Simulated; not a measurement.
# Ho4Se4Ga4, r2SCAN: a self-consistent calculation at fixed positions

Program: an electronic-structure code (development build), plane waves with its own PAW datasets. The cell is a known structure type with other elements put in, then strained and with its atoms displaced. It was generated, and needn't be a real material.

## Input

Lengths are in Å, energies in eV and positions fractional. Keys for the starting density, mixing and convergence are left out.

```yaml
crystal:
  lattice:
    - [7.423299, -0.102471, -0.008562]
    - [-0.064317, 4.630262, -0.047354]
    - [-0.0092, -0.081062, 7.785821]
  atoms:
    - { symbol: Ho, position: [0.033004, 0.192312, 0.191253] }
    - { symbol: Ho, position: [0.444656, 0.727684, 0.727883] }
    - { symbol: Ho, position: [0.504665, 0.237714, 0.248515] }
    - { symbol: Ho, position: [0.989338, 0.715848, 0.801899] }
    - { symbol: Se, position: [0.796929, 0.280141, 0.61083] }
    - { symbol: Se, position: [0.680257, 0.75455, 0.060836] }
    - { symbol: Se, position: [0.357174, 0.315149, 0.904735] }
    - { symbol: Se, position: [0.205647, 0.749034, 0.407909] }
    - { symbol: Ga, position: [0.196586, 0.21693, 0.533052] }
    - { symbol: Ga, position: [0.331016, 0.74213, 0.096262] }
    - { symbol: Ga, position: [0.656782, 0.159337, 0.932447] }
    - { symbol: Ga, position: [0.829082, 0.75735, 0.409997] }
kpoints:
  mp_grid: { grid: [3, 4, 3], shift: [0.5, 0.5, 0.0] }
magnetization:
  spin_polarized: false
scf:
  occupations: { method: fermi_dirac, width: 0.0188 }
  lower_state_search: standard
hamiltonian:
  pseudopotentials: { kind: paw }
  xc: r2scan
basis:
  ecutwfc: 500
```

## Result

- Free energy: -82388.6441 eV per cell, -6865.7203 eV per atom (its zero depends on the PAW datasets)
- Energy extrapolated to zero smearing: -82388.5787 eV per cell
- Valence electrons: 200
- k-points at the start of the run: 18
- Spin: not polarised

Electrons near each atom are the smooth valence density's integral over a sphere (radii in Å: Ho 1.40, Se 1.40, Ga 1.40). The spheres may overlap, only waves up to 11 Å⁻¹ are summed, and the values aren't ionic charges.

| Atom | Electrons |
|---|---|
| Ho 1 | 18.90 |
| Ho 2 | 19.11 |
| Ho 3 | 19.02 |
| Ho 4 | 18.87 |
| Se 5 | 15.00 |
| Se 6 | 15.35 |
| Se 7 | 15.42 |
| Se 8 | 15.20 |
| Ga 9 | 12.13 |
| Ga 10 | 12.28 |
| Ga 11 | 12.53 |
| Ga 12 | 11.87 |

Long-wave Fourier components of the smooth valence density, as its integral over the cell times exp(-iG·r), in electrons:

| h k l | d, Å | Re | Im |
|---|---|---|---|
| 0 0 1 | 7.785 | 11.8 | -1.56 |
| 1 0 0 | 7.421 | -9.35 | -8.18 |
| 1 0 -1 | 5.379 | -18.5 | 8.11 |
| 1 0 1 | 5.364 | -28.6 | 4.14 |
| 0 1 0 | 4.628 | 1.90 | 3.76 |
| 0 1 -1 | 4.015 | 18.3 | 14.0 |
| 1 -1 0 | 3.977 | 0.46 | -0.17 |
| 0 1 1 | 3.942 | -15.1 | -13.4 |
| 0 0 2 | 3.892 | -9.95 | -0.41 |
| 1 1 0 | 3.879 | 6.26 | 10.0 |
| 2 0 0 | 3.711 | 2.52 | 9.31 |
| 1 -1 1 | 3.565 | 5.82 | -3.76 |
| 1 -1 -1 | 3.518 | 9.78 | 20.2 |
| 1 1 -1 | 3.498 | -3.54 | 9.92 |

This state isn't known to be the ground state.
